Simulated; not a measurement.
# La2Ge4Si2Li, r2SCAN: a self-consistent calculation at fixed positions

Program: an electronic-structure code (development build), plane waves with its own PAW datasets. The cell is disordered. It was generated, and needn't be a real material.

## Input

Lengths are in Å, energies in eV and positions fractional. Keys for the starting density, mixing and convergence are left out.

```yaml
crystal:
  lattice:
    - [5.387735, 0.376415, -1.88285]
    - [0.534801, 5.392206, 0.897869]
    - [1.13794, -0.312409, 6.878268]
  atoms:
    - { symbol: La, position: [0.022774, 0.219162, 0.564031] }
    - { symbol: La, position: [0.19047, 0.072506, 0.102375] }
    - { symbol: Ge, position: [0.946591, 0.690111, 0.859853] }
    - { symbol: Ge, position: [0.347108, 0.521871, 0.308759] }
    - { symbol: Ge, position: [0.72141, 0.755151, 0.204197] }
    - { symbol: Ge, position: [0.675678, 0.301235, 0.153818] }
    - { symbol: Si, position: [0.631967, 0.781905, 0.545431] }
    - { symbol: Si, position: [0.403434, 0.55521, 0.852618] }
    - { symbol: Li, position: [0.605986, 0.086533, 0.834694] }
kpoints:
  mp_grid: { grid: [3, 4, 3], shift: [0.5, 0.5, 0.0] }
magnetization:
  spin_polarized: false
scf:
  occupations: { method: fermi_dirac, width: 0.0316 }
  lower_state_search: "off"
hamiltonian:
  pseudopotentials: { kind: paw }
  xc: r2scan
basis:
  ecutwfc: 500
```

## Result

- Free energy: -31224.7930 eV per cell, -3469.4214 eV per atom (its zero depends on the PAW datasets)
- Energy extrapolated to zero smearing: -31224.7841 eV per cell
- Valence electrons: 89
- k-points at the start of the run: 18
- Spin: not polarised

Electrons near each atom are the smooth valence density's integral over a sphere (radii in Å: La 1.40, Ge 1.40, Si 1.40, Li 1.40). The spheres may overlap, only waves up to 11 Å⁻¹ are summed, and the values aren't ionic charges.

| Atom | Electrons |
|---|---|
| La 1 | 8.14 |
| La 2 | 8.25 |
| Ge 3 | 12.84 |
| Ge 4 | 12.86 |
| Ge 5 | 12.89 |
| Ge 6 | 13.07 |
| Si 7 | 3.12 |
| Si 8 | 3.04 |
| Li 9 | 2.71 |

Long-wave Fourier components of the smooth valence density, as its integral over the cell times exp(-iG·r), in electrons:

| h k l | d, Å | Re | Im |
|---|---|---|---|
| 0 0 1 | 6.791 | 13.7 | -21.2 |
| 1 0 0 | 5.586 | 1.29 | 10.7 |
| 0 1 0 | 5.398 | -11.7 | 5.15 |
| 1 0 -1 | 4.783 | -2.52 | -9.72 |
| 0 1 1 | 4.584 | -1.95 | 11.8 |
| 1 1 0 | 4.159 | -0.54 | 6.23 |
| 1 0 1 | 3.960 | 5.24 | 27.3 |
| 0 1 -1 | 3.941 | 6.25 | -2.78 |
| 1 -1 0 | 3.654 | 12.8 | -2.15 |
| 1 1 -1 | 3.583 | -0.63 | 15.3 |
| 1 -1 -1 | 3.577 | -10.6 | -10.6 |
| 1 1 1 | 3.511 | -4.63 | -4.79 |
| 0 0 2 | 3.395 | -17.5 | -3.90 |
| 1 0 -2 | 3.182 | -2.68 | -11.4 |

This state isn't known to be the ground state.
